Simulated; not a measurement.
# Th4Se8, PBE: a self-consistent calculation at fixed positions

Program: an electronic-structure code (development build), plane waves with its own PAW datasets. The cell is strained, with displaced atoms. It was generated, and needn't be a real material.

## Input

Lengths are in Å, energies in eV and positions fractional. Keys for the starting density, mixing and convergence are left out.

```yaml
crystal:
  lattice:
    - [9.015424, 0.002421, -0.058516]
    - [0.002033, 7.628139, -0.016677]
    - [-0.028535, -0.009686, 4.433775]
  atoms:
    - { symbol: Th, position: [0.139515, 0.248501, 0.175509] }
    - { symbol: Th, position: [0.881618, 0.745904, 0.811985] }
    - { symbol: Th, position: [0.645642, 0.225472, 0.729014] }
    - { symbol: Th, position: [0.387413, 0.767095, 0.252935] }
    - { symbol: Se, position: [0.071025, 0.894585, 0.189306] }
    - { symbol: Se, position: [0.916181, 0.108687, 0.733675] }
    - { symbol: Se, position: [0.535651, 0.637613, 0.825193] }
    - { symbol: Se, position: [0.420119, 0.388523, 0.26656] }
    - { symbol: Se, position: [0.863598, 0.455029, 0.258792] }
    - { symbol: Se, position: [0.162578, 0.514025, 0.7305] }
    - { symbol: Se, position: [0.339935, 0.028014, 0.709436] }
    - { symbol: Se, position: [0.691851, 0.9634, 0.312482] }
kpoints:
  mp_grid: { grid: [2, 3, 4], shift: [0.0, 0.0, 0.5] }
magnetization:
  spin_polarized: false
scf:
  occupations: { method: fermi_dirac }
  lower_state_search: "off"
hamiltonian:
  pseudopotentials: { kind: paw }
  xc: pbe
basis:
  ecutwfc: 420
```

## Result

- Free energy: -96704.5082 eV per cell, -8058.7090 eV per atom (its zero depends on the PAW datasets)
- Energy extrapolated to zero smearing: -96704.5032 eV per cell
- Valence electrons: 176
- k-points at the start of the run: 12
- Spin: not polarised

Electrons near each atom are the smooth valence density's integral over a sphere (radii in Å: Th 1.40, Se 1.40). The spheres may overlap, only waves up to 11 Å⁻¹ are summed, and the values aren't ionic charges.

| Atom | Electrons |
|---|---|
| Th 1 | 8.57 |
| Th 2 | 8.55 |
| Th 3 | 8.56 |
| Th 4 | 8.64 |
| Se 5 | 15.33 |
| Se 6 | 15.36 |
| Se 7 | 15.29 |
| Se 8 | 15.19 |
| Se 9 | 15.06 |
| Se 10 | 15.07 |
| Se 11 | 15.11 |
| Se 12 | 15.15 |

Long-wave Fourier components of the smooth valence density, as the integral over the cell of the density times exp(-iG·r), in electrons:

| h k l | d, Å | Re | Im |
|---|---|---|---|
| 1 0 0 | 9.015 | 3.08 | -2.51 |
| 0 1 0 | 7.628 | 4.61 | -0.51 |
| 1 1 0 | 5.824 | 8.14 | 2.35 |
| 1 -1 0 | 5.822 | 7.59 | 11.8 |
| 2 0 0 | 4.507 | 9.34 | 11.5 |
| 0 0 1 | 4.434 | 2.16 | 0.16 |
| 1 0 -1 | 3.999 | -0.25 | -0.78 |
| 1 0 1 | 3.958 | 10.2 | -5.09 |
| 2 1 0 | 3.881 | 1.07 | 6.02 |
| 2 -1 0 | 3.880 | -18.3 | -10.1 |
| 0 1 -1 | 3.840 | -5.40 | 5.44 |
| 0 1 1 | 3.826 | -6.25 | 11.9 |
| 0 2 0 | 3.814 | 29.2 | 4.73 |
| 1 1 -1 | 3.548 | 0.33 | -8.18 |

This state isn't known to be the ground state.
